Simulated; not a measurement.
# P4Cu2Tm2, PBE: a self-consistent calculation at fixed positions

Program: an electronic-structure code (development build), plane waves with its own PAW datasets. The cell is a known structure type with other elements put in, then strained and with its atoms displaced. It was generated, and needn't be a real material.

## Input

Lengths are in Å, energies in eV and positions fractional. Keys for the starting density, mixing and convergence are left out.

```yaml
crystal:
  lattice:
    - [2.469972, 2.58252, -0.003777]
    - [2.606832, -2.717918, 0.021066]
    - [-0.031681, 0.045038, -9.01947]
  atoms:
    - { symbol: P, position: [0.249528, 0.280252, 0.990434] }
    - { symbol: P, position: [0.759413, 0.810737, 0.00421] }
    - { symbol: Cu, position: [0.214649, 0.263441, 0.497163] }
    - { symbol: Cu, position: [0.730287, 0.718651, 0.528681] }
    - { symbol: Tm, position: [0.226956, 0.752003, 0.745691] }
    - { symbol: Tm, position: [0.76832, 0.294115, 0.226538] }
    - { symbol: P, position: [0.220402, 0.801396, 0.346442] }
    - { symbol: P, position: [0.733876, 0.2939, 0.64877] }
kpoints:
  mp_grid: { grid: [5, 5, 2], shift: [0.5, 0.5, 0.5] }
magnetization:
  spin_polarized: true
scf:
  occupations: { method: fermi_dirac }
hamiltonian:
  pseudopotentials: { kind: paw }
  xc: pbe
basis:
  ecutwfc: 420
```

## Result

- Free energy: -42100.4322 eV per cell, -5262.5540 eV per atom (its zero depends on the PAW datasets)
- Energy extrapolated to zero smearing: -42100.2278 eV per cell
- Valence electrons: 104
- k-points at the start of the run: 25
- Spin: collinear
- Total spin moment of the cell: about 0.0 μB

Electrons near each atom are the smooth valence density's integral over a sphere (radii in Å: P 1.39, Cu 1.40, Tm 1.40). The spheres may overlap, only waves up to 11 Å⁻¹ are summed, and the values aren't ionic charges. The spin moments are the program's own, from other spheres that don't overlap.

| Atom | Electrons | Spin moment, μB |
|---|---|---|
| P 1 | 4.53 | 0.00 |
| P 2 | 4.54 | 0.01 |
| Cu 3 | 19.34 | 0.00 |
| Cu 4 | 19.50 | -0.01 |
| Tm 5 | 21.15 | -1.47 |
| Tm 6 | 21.08 | 1.48 |
| P 7 | 4.89 | 0.01 |
| P 8 | 5.54 | -0.01 |

Long-wave Fourier components of the smooth valence density, as its integral over the cell times exp(-iG·r), in electrons:

| h k l | d, Å | Re | Im |
|---|---|---|---|
| 0 0 1 | 9.019 | -30.1 | 3.27 |
| 0 0 2 | 4.510 | -0.61 | -11.7 |
| 0 1 0 | 3.762 | -8.51 | 0.25 |
| 1 0 0 | 3.570 | 6.38 | 0.37 |
| 0 1 -1 | 3.487 | 36.3 | -5.51 |
| 0 1 1 | 3.458 | -28.2 | 0.63 |
| 1 0 1 | 3.322 | 25.2 | 2.38 |
| 1 0 -1 | 3.318 | -27.7 | 3.23 |
| 0 0 3 | 3.006 | -25.6 | 5.59 |
| 0 1 -2 | 2.905 | 1.01 | -5.59 |
| 0 1 2 | 2.873 | -0.43 | 0.51 |
| 1 0 2 | 2.801 | 9.79 | 0.52 |
| 1 0 -2 | 2.797 | -14.4 | -0.54 |
| 1 -1 0 | 2.647 | -1.86 | -2.00 |

This state isn't known to be the ground state. An open f shell has many self-consistent states, and a run often ends in a higher one.
